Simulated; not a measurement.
# Lu6HSb2, r2SCAN: a self-consistent calculation at fixed positions

Program: an electronic-structure code (development build), plane waves with its own PAW datasets. The cell is a known structure type with other elements put in, then strained and with its atoms displaced. It was generated, and needn't be a real material.

## Input

Lengths are in Å, energies in eV and positions fractional. Keys for the starting density, mixing and convergence are left out.

```yaml
crystal:
  lattice:
    - [3.963904, 6.71807, -0.010743]
    - [-3.755732, 6.597882, -0.039392]
    - [0.015392, -0.015551, 4.182586]
  atoms:
    - { symbol: Lu, position: [0.24183, 0.728844, 0.00102] }
    - { symbol: Lu, position: [0.741256, 0.002954, 0.997832] }
    - { symbol: Lu, position: [0.982226, 0.261361, 0.049097] }
    - { symbol: H, position: [0.015085, 0.969364, 0.520669] }
    - { symbol: Lu, position: [0.646597, 0.374805, 0.531174] }
    - { symbol: Lu, position: [0.384777, 0.998963, 0.50008] }
    - { symbol: Lu, position: [0.998551, 0.608265, 0.506975] }
    - { symbol: Sb, position: [0.328938, 0.324442, 0.007156] }
    - { symbol: Sb, position: [0.684445, 0.652083, 0.988102] }
kpoints:
  mp_grid: { grid: [3, 3, 4], shift: [0.0, 0.5, 0.0] }
magnetization:
  spin_polarized: false
scf:
  occupations: { method: fermi_dirac }
  lower_state_search: "off"
hamiltonian:
  pseudopotentials: { kind: paw }
  xc: r2scan
basis:
  ecutwfc: 500
```

## Result

- Free energy: -101478.8893 eV per cell, -11275.4321 eV per atom (its zero depends on the PAW datasets)
- Energy extrapolated to zero smearing: -101478.7776 eV per cell
- Valence electrons: 181
- k-points at the start of the run: 19
- Spin: not polarised

Electrons near each atom are the smooth valence density's integral over a sphere (radii in Å: Lu 1.40, H 0.66, Sb 1.40). The spheres may overlap, only waves up to 11 Å⁻¹ are summed, and the values aren't ionic charges.

| Atom | Electrons |
|---|---|
| Lu 1 | 22.88 |
| Lu 2 | 22.92 |
| Lu 3 | 23.01 |
| H 4 | 0.52 |
| Lu 5 | 22.89 |
| Lu 6 | 22.79 |
| Lu 7 | 22.88 |
| Sb 8 | 13.40 |
| Sb 9 | 13.43 |

Long-wave Fourier components of the smooth valence density, as its integral over the cell times exp(-iG·r), in electrons:

| h k l | d, Å | Re | Im |
|---|---|---|---|
| 1 0 0 | 6.768 | 3.81 | 6.25 |
| 1 1 0 | 6.655 | -3.27 | -0.27 |
| 0 1 0 | 6.587 | -5.61 | -3.07 |
| 0 0 1 | 4.182 | 21.0 | -0.70 |
| 2 1 0 | 3.899 | -12.6 | 8.03 |
| 1 -1 0 | 3.858 | -34.9 | -6.94 |
| 1 2 0 | 3.796 | -29.5 | -2.76 |
| 1 0 1 | 3.562 | 10.8 | -7.00 |
| 1 0 -1 | 3.554 | 18.3 | 7.10 |
| 1 1 -1 | 3.554 | 22.1 | 4.68 |
| 0 1 -1 | 3.547 | 17.2 | 3.26 |
| 1 1 1 | 3.529 | 12.2 | 9.80 |
| 0 1 1 | 3.515 | 8.14 | -2.09 |
| 2 0 0 | 3.384 | -14.3 | 1.94 |

This state isn't known to be the ground state.
